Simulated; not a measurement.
# Al3Y3Ge2Ni, a composed functional: a self-consistent calculation at fixed positions

Program: an electronic-structure code (development build), plane waves with its own PAW datasets. The cell is strained, with displaced atoms. It was generated, and needn't be a real material.

## Input

Lengths are in Å, energies in eV and positions fractional. Keys for the starting density, mixing and convergence are left out.

```yaml
crystal:
  lattice:
    - [3.576876, 6.125988, 0.127294]
    - [-3.392128, 6.019323, 0.081516]
    - [0.027386, 0.07212, 4.205332]
  atoms:
    - { symbol: Al, position: [0.209614, 0.772045, 0.49547] }
    - { symbol: Al, position: [0.770386, 0.0226, 0.449293] }
    - { symbol: Al, position: [0.012641, 0.230173, 0.523895] }
    - { symbol: "Y", position: [0.58349, 0.422477, 0.977432] }
    - { symbol: "Y", position: [0.401688, 0.969297, 0.968374] }
    - { symbol: "Y", position: [0.022212, 0.624497, 0.990679] }
    - { symbol: Ge, position: [0.341525, 0.329642, 0.518905] }
    - { symbol: Ge, position: [0.65876, 0.684, 0.572287] }
    - { symbol: Ni, position: [0.979163, 0.017106, 0.973712] }
kpoints:
  mp_grid: { grid: [3, 3, 4], shift: [0.5, 0.0, 0.0] }
magnetization:
  spin_polarized: false
scf:
  occupations: { method: fermi_dirac }
  lower_state_search: "off"
hamiltonian:
  pseudopotentials: { kind: paw }
  xc: { exchange: b88, correlation: pbe }
basis:
  ecutwfc: 420
```

## Result

- Free energy: -27670.5433 eV per cell, -3074.5048 eV per atom (its zero depends on the PAW datasets)
- Energy extrapolated to zero smearing: -27670.4711 eV per cell
- Valence electrons: 88
- k-points at the start of the run: 19
- Spin: not polarised

Electrons near each atom are the smooth valence density's integral over a sphere (radii in Å: Al 1.40, Y 1.40, Ge 1.40, Ni 1.38). The spheres may overlap, only waves up to 11 Å⁻¹ are summed, and the values aren't ionic charges.

| Atom | Electrons |
|---|---|
| Al 1 | 2.22 |
| Al 2 | 2.16 |
| Al 3 | 2.06 |
| Y 4 | 9.00 |
| Y 5 | 9.04 |
| Y 6 | 9.02 |
| Ge 7 | 13.12 |
| Ge 8 | 13.18 |
| Ni 9 | 17.86 |

Long-wave Fourier components of the smooth valence density, as its integral over the cell times exp(-iG·r), in electrons:

| h k l | d, Å | Re | Im |
|---|---|---|---|
| 1 0 0 | 6.122 | -0.40 | 0.14 |
| 1 1 0 | 6.068 | 3.91 | 1.43 |
| 0 1 0 | 5.964 | 2.68 | 2.21 |
| 0 0 1 | 4.203 | 11.4 | 11.6 |
| 2 1 0 | 3.545 | 27.8 | 15.0 |
| 1 1 1 | 3.512 | 25.5 | -1.74 |
| 1 0 1 | 3.511 | 17.2 | -0.65 |
| 1 -1 0 | 3.483 | 27.2 | -5.78 |
| 1 2 0 | 3.453 | 25.3 | -15.5 |
| 0 1 1 | 3.446 | 15.4 | 1.50 |
| 0 1 -1 | 3.426 | 21.1 | 1.80 |
| 1 0 -1 | 3.421 | 22.3 | 3.62 |
| 1 1 -1 | 3.401 | 17.8 | 0.29 |
| 2 0 0 | 3.061 | 14.3 | 2.28 |

This state isn't known to be the ground state.
